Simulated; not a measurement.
# Li2P2H4O4, r2SCAN: a self-consistent calculation at fixed positions

Program: an electronic-structure code (development build), plane waves with its own PAW datasets. The cell is disordered. It was generated, and needn't be a real material.

## Input

Lengths are in Å, energies in eV and positions fractional. Keys for the starting density, mixing and convergence are left out.

```yaml
crystal:
  lattice:
    - [5.889596, 0.151794, -1.161011]
    - [-0.023782, 4.959584, 0.29695]
    - [0.676246, 1.45537, 5.313253]
  atoms:
    - { symbol: Li, position: [0.525431, 0.101799, 0.918557] }
    - { symbol: Li, position: [0.056018, 0.742963, 0.808637] }
    - { symbol: P, position: [0.715185, 0.094815, 0.434511] }
    - { symbol: P, position: [0.284623, 0.323934, 0.274787] }
    - { symbol: H, position: [0.488843, 0.666707, 0.828432] }
    - { symbol: H, position: [0.266068, 0.791564, 0.167704] }
    - { symbol: H, position: [0.702374, 0.49272, 0.000843] }
    - { symbol: H, position: [0.23204, 0.447692, 0.61329] }
    - { symbol: O, position: [0.965246, 0.82691, 0.243482] }
    - { symbol: O, position: [0.0905, 0.201281, 0.922758] }
    - { symbol: O, position: [0.641906, 0.623906, 0.290881] }
    - { symbol: O, position: [0.375004, 0.805589, 0.486961] }
kpoints:
  mp_grid: { grid: [3, 4, 4], shift: [0.0, 0.5, 0.5] }
magnetization:
  spin_polarized: false
scf:
  occupations: { method: fermi_dirac }
  lower_state_search: "off"
hamiltonian:
  pseudopotentials: { kind: paw }
  xc: r2scan
basis:
  ecutwfc: 500
```

## Result

- Free energy: -4245.9081 eV per cell, -353.8257 eV per atom (its zero depends on the PAW datasets)
- Energy extrapolated to zero smearing: -4245.8040 eV per cell
- Valence electrons: 44
- k-points at the start of the run: 24
- Spin: not polarised

Electrons near each atom are the smooth valence density's integral over a sphere (radii in Å: Li 1.40, P 1.39, H 0.66, O 0.95). The spheres may overlap, only waves up to 11 Å⁻¹ are summed, and the values aren't ionic charges.

| Atom | Electrons |
|---|---|
| Li 1 | 2.30 |
| Li 2 | 2.30 |
| P 3 | 3.71 |
| P 4 | 3.75 |
| H 5 | 0.46 |
| H 6 | 0.43 |
| H 7 | 0.45 |
| H 8 | 0.43 |
| O 9 | 5.24 |
| O 10 | 5.30 |
| O 11 | 5.26 |
| O 12 | 5.31 |

Long-wave Fourier components of the smooth valence density, as its integral over the cell times exp(-iG·r), in electrons:

| h k l | d, Å | Re | Im |
|---|---|---|---|
| 1 0 0 | 5.992 | -0.06 | -2.79 |
| 0 0 1 | 5.250 | -1.53 | -9.51 |
| 0 1 0 | 4.708 | 3.16 | 5.86 |
| 0 1 1 | 4.243 | 6.44 | -5.86 |
| 1 0 -1 | 4.083 | 2.47 | -2.41 |
| 1 0 1 | 3.827 | 11.9 | 0.80 |
| 1 1 0 | 3.756 | 0.85 | -3.29 |
| 1 -1 0 | 3.650 | 5.41 | 0.89 |
| 1 -1 -1 | 3.506 | 9.20 | 4.60 |
| 1 1 1 | 3.421 | -1.80 | -0.64 |
| 0 1 -1 | 3.054 | -6.01 | -8.71 |
| 2 0 0 | 2.996 | 4.10 | -4.13 |
| 1 1 -1 | 2.786 | -3.80 | 1.59 |
| 0 1 2 | 2.687 | 5.96 | -4.68 |

This state isn't known to be the ground state.
